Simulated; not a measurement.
# Ga14Cs2B, a composed functional: a self-consistent calculation at fixed positions

Program: an electronic-structure code (development build), plane waves with its own PAW datasets. The cell is a crystal's, with a point defect. It was generated, and needn't be a real material.

## Input

Lengths are in Å, energies in eV and positions fractional. Keys for the starting density, mixing and convergence are left out.

```yaml
crystal:
  lattice:
    - [6.611469, 0.149654, 0.170947]
    - [-3.176131, 5.454197, -0.115623]
    - [-3.012525, 1.717267, 9.679198]
  atoms:
    - { symbol: Ga, position: [0.474489, 0.546159, 0.378963] }
    - { symbol: Ga, position: [0.55099, 0.47766, 0.617762] }
    - { symbol: Ga, position: [0.210267, 0.757776, 0.242405] }
    - { symbol: Ga, position: [0.208058, 0.185166, 0.238844] }
    - { symbol: Ga, position: [0.806424, 0.771483, 0.246527] }
    - { symbol: Ga, position: [0.777411, 0.213528, 0.76949] }
    - { symbol: Ga, position: [0.186986, 0.211634, 0.775435] }
    - { symbol: Ga, position: [0.796148, 0.813642, 0.77322] }
    - { symbol: Ga, position: [0.808087, 0.18439, 0.045878] }
    - { symbol: Ga, position: [0.836703, 0.585088, 0.052205] }
    - { symbol: Ga, position: [0.428353, 0.20721, 0.055726] }
    - { symbol: Ga, position: [0.183696, 0.804095, 0.94318] }
    - { symbol: Ga, position: [0.58137, 0.823169, 0.95089] }
    - { symbol: Ga, position: [0.180165, 0.42579, 0.953019] }
    - { symbol: Cs, position: [0.808029, 0.18845, 0.413148] }
    - { symbol: Cs, position: [0.189891, 0.79923, 0.58148] }
    - { symbol: B, position: [0.008295, 0.979471, 0.992811] }
kpoints:
  mp_grid: { grid: [3, 4, 2], shift: [0.5, 0.0, 0.0] }
magnetization:
  spin_polarized: false
scf:
  occupations: { method: fermi_dirac }
  lower_state_search: "off"
hamiltonian:
  pseudopotentials: { kind: paw }
  xc: { exchange: r2scan, correlation: pbe }
basis:
  ecutwfc: 500
```

## Result

- Free energy: -64579.4488 eV per cell, -3798.7911 eV per atom (its zero depends on the PAW datasets)
- Energy extrapolated to zero smearing: -64579.3639 eV per cell
- Valence electrons: 203
- k-points at the start of the run: 14
- Spin: not polarised

Electrons near each atom are the smooth valence density's integral over a sphere (radii in Å: Ga 1.40, Cs 1.40, B 1.15). The spheres may overlap, only waves up to 11 Å⁻¹ are summed, and the values aren't ionic charges.

| Atom | Electrons |
|---|---|
| Ga 1 | 12.17 |
| Ga 2 | 12.00 |
| Ga 3 | 11.97 |
| Ga 4 | 12.01 |
| Ga 5 | 12.02 |
| Ga 6 | 12.04 |
| Ga 7 | 12.05 |
| Ga 8 | 12.13 |
| Ga 9 | 12.29 |
| Ga 10 | 12.40 |
| Ga 11 | 12.16 |
| Ga 12 | 12.42 |
| Ga 13 | 12.29 |
| Ga 14 | 12.34 |
| Cs 15 | 6.73 |
| Cs 16 | 6.75 |
| B 17 | 2.72 |

Long-wave Fourier components of the smooth valence density, as its integral over the cell times exp(-iG·r), in electrons:

| h k l | d, Å | Re | Im |
|---|---|---|---|
| 0 0 1 | 9.764 | 48.8 | -0.69 |
| 1 0 0 | 5.718 | 3.38 | 2.27 |
| 0 1 0 | 5.441 | -3.00 | 2.84 |
| 1 -1 -1 | 5.407 | -1.83 | 1.66 |
| 1 0 -1 | 5.311 | 27.3 | -1.47 |
| 1 -1 0 | 5.280 | 23.7 | 0.13 |
| 0 1 1 | 5.148 | 24.3 | 0.90 |
| 0 0 2 | 4.882 | -2.68 | 6.59 |
| 1 0 1 | 4.628 | 4.08 | 0.08 |
| 0 1 -1 | 4.437 | 1.83 | -5.80 |
| 1 -1 -2 | 4.322 | 2.23 | -0.28 |
| 1 -1 1 | 4.135 | -27.9 | 0.37 |
| 1 0 -2 | 4.039 | -24.9 | -1.58 |
| 0 1 2 | 3.995 | -26.9 | 3.12 |

This state isn't known to be the ground state.
